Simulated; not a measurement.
# Ge4Ce2Ni2, PBE: a self-consistent calculation at fixed positions

Program: an electronic-structure code (development build), plane waves with its own PAW datasets. The cell matches entry 1528026 of the Crystallography Open Database, at 0.984 times its volume per atom.

## Input

Lengths are in Å, energies in eV and positions fractional. Keys for the starting density, mixing and convergence are left out.

```yaml
crystal:
  lattice:
    - [2.10833893, 8.33279286, 0.0]
    - [2.10833893, -8.33279286, 0.0]
    - [0.0, 0.0, -4.17818347]
  atoms:
    - { symbol: Ge, position: [0.4572, 0.5428, 0.75], spin: 0.0 }
    - { symbol: Ge, position: [0.5428, 0.4572, 0.25], spin: 0.0 }
    - { symbol: Ce, position: [0.1087, 0.8913, 0.75], spin: 1.0 }
    - { symbol: Ce, position: [0.8913, 0.1087, 0.25], spin: -1.0 }
    - { symbol: Ge, position: [0.7483, 0.2517, 0.75], spin: 0.0 }
    - { symbol: Ge, position: [0.2517, 0.7483, 0.25], spin: 0.0 }
    - { symbol: Ni, position: [0.3179, 0.6821, 0.75], spin: 2.0 }
    - { symbol: Ni, position: [0.6821, 0.3179, 0.25], spin: -2.0 }
kpoints:
  mp_grid: { grid: [5, 5, 4], shift: [0.0, 0.0, 0.5] }
magnetization:
  spin_polarized: true
scf:
  occupations: { method: fermi_dirac }
hamiltonian:
  pseudopotentials: { kind: paw }
  xc: pbe
basis:
  ecutwfc: 420
```

## Result

- Free energy: -42016.4516 eV per cell, -5252.0564 eV per atom (its zero depends on the PAW datasets)
- Energy extrapolated to zero smearing: -42016.2626 eV per cell
- Valence electrons: 116
- k-points at the start of the run: 18
- Spin: collinear
- Total spin moment of the cell: about 0.0 μB

Electrons near each atom are the smooth valence density's integral over a sphere (radii in Å: Ge 1.40, Ce 1.40, Ni 1.38). The spheres may overlap, only waves up to 11 Å⁻¹ are summed, and the values aren't ionic charges. The spin moments are the program's own, from other spheres that don't overlap.

| Atom | Electrons | Spin moment, μB |
|---|---|---|
| Ge 1 | 13.21 | 0.00 |
| Ge 2 | 13.21 | 0.00 |
| Ce 3 | 9.36 | 0.44 |
| Ce 4 | 9.36 | -0.44 |
| Ge 5 | 13.30 | 0.00 |
| Ge 6 | 13.30 | 0.00 |
| Ni 7 | 18.09 | -0.01 |
| Ni 8 | 18.09 | 0.01 |

Long-wave Fourier components of the smooth valence density, as its integral over the cell times exp(-iG·r), in electrons:

| h k l | d, Å | Re | Im |
|---|---|---|---|
| 1 -1 0 | 8.333 | -22.2 | 0.00 |
| 2 -2 0 | 4.166 | 16.1 | 0.00 |
| 0 1 0 | 4.088 | -23.9 | 0.00 |
| 1 0 0 | 4.088 | -23.9 | 0.00 |
| 1 -1 1 | 3.735 | -21.0 | 0.00 |
| 1 -1 -1 | 3.735 | 21.0 | 0.00 |
| 1 -2 0 | 3.359 | 8.97 | 0.00 |
| 2 -1 0 | 3.359 | 8.97 | 0.00 |
| 2 -2 1 | 2.950 | 12.5 | 0.00 |
| 2 -2 -1 | 2.950 | -12.5 | 0.00 |
| 0 1 1 | 2.922 | -15.9 | 0.00 |
| 0 1 -1 | 2.922 | 15.9 | 0.00 |
| 1 0 1 | 2.922 | 15.9 | 0.00 |
| 1 0 -1 | 2.922 | -15.9 | 0.00 |

This state isn't known to be the ground state. An open f shell has many self-consistent states, and a run often ends in a higher one.
